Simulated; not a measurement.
# V2O2Cl2, PBE +U: a self-consistent calculation at fixed positions

Program: an electronic-structure code (development build), plane waves with its own PAW datasets. The cell is a slab in vacuum. It was generated, and needn't be a real material.

## Input

Lengths are in Å, energies in eV and positions fractional. Keys for the starting density, mixing and convergence are left out.

```yaml
crystal:
  lattice:
    - [7.745542, 0.0, 0.0]
    - [-0.060316, -3.524883, 0.0]
    - [0.0, 0.0, 16.472805]
  atoms:
    - { symbol: V, position: [0.078257, 0.514605, 0.051768] }
    - { symbol: V, position: [0.942926, 0.007855, 0.163556] }
    - { symbol: O, position: [0.946222, 0.008672, 0.055554] }
    - { symbol: O, position: [0.065289, 0.492829, 0.161906] }
    - { symbol: Cl, position: [0.317213, 0.992024, 0.053258] }
    - { symbol: Cl, position: [0.71455, 0.473864, 0.16819] }
kpoints:
  mp_grid: { grid: [3, 5, 1], shift: [0.5, 0.5, 0.0] }
magnetization:
  spin_polarized: true
scf:
  occupations: { method: gaussian, width: 0.0897 }
hamiltonian:
  pseudopotentials: { kind: paw }
  xc: pbe
  hubbard:
    projectors: all-electron-ortho-atomic
    sites: [{ species: V, l: d, u_eff: 2.37 }]
basis:
  ecutwfc: 420
```

## Result

- Free energy: -9119.0105 eV per cell, -1519.8351 eV per atom (its zero depends on the PAW datasets)
- Energy extrapolated to zero smearing: -9119.0105 eV per cell
- Valence electrons: 52
- k-points at the start of the run: 8
- Spin: collinear
- Total spin moment of the cell: about 4.0 μB

Electrons near each atom are the smooth valence density's integral over a sphere (radii in Å: V 1.40, O 0.95, Cl 1.28). The spheres may overlap, only waves up to 11 Å⁻¹ are summed, and the values aren't ionic charges. The spin moments are the program's own, from other spheres that don't overlap.

| Atom | Electrons | Spin moment, μB |
|---|---|---|
| V 1 | 12.50 | 1.50 |
| V 2 | 12.74 | 1.39 |
| O 3 | 5.74 | -0.07 |
| O 4 | 5.75 | -0.09 |
| Cl 5 | 6.20 | -0.02 |
| Cl 6 | 6.23 | -0.02 |

Long-wave Fourier components of the smooth valence density, as its integral over the cell times exp(-iG·r), in electrons:

| h k l | d, Å | Re | Im |
|---|---|---|---|
| 0 0 1 | 16.473 | 37.2 | -30.3 |
| 0 0 2 | 8.236 | 7.55 | -36.4 |
| 1 0 0 | 7.744 | 28.0 | -1.40 |
| 1 0 1 | 7.008 | 23.8 | -21.6 |
| 1 0 -1 | 7.008 | 16.2 | 12.0 |
| 1 0 2 | 5.642 | 4.49 | -31.1 |
| 1 0 -2 | 5.642 | 2.48 | 9.98 |
| 0 0 3 | 5.491 | -10.3 | -19.9 |
| 1 0 3 | 4.479 | -13.5 | -22.1 |
| 1 0 -3 | 4.479 | -0.39 | 0.48 |
| 0 0 4 | 4.118 | -6.44 | -2.84 |
| 2 0 0 | 3.872 | 12.5 | -0.69 |
| 2 0 1 | 3.769 | 9.27 | -8.25 |
| 2 0 -1 | 3.769 | 9.05 | 6.48 |

This state isn't known to be the ground state.
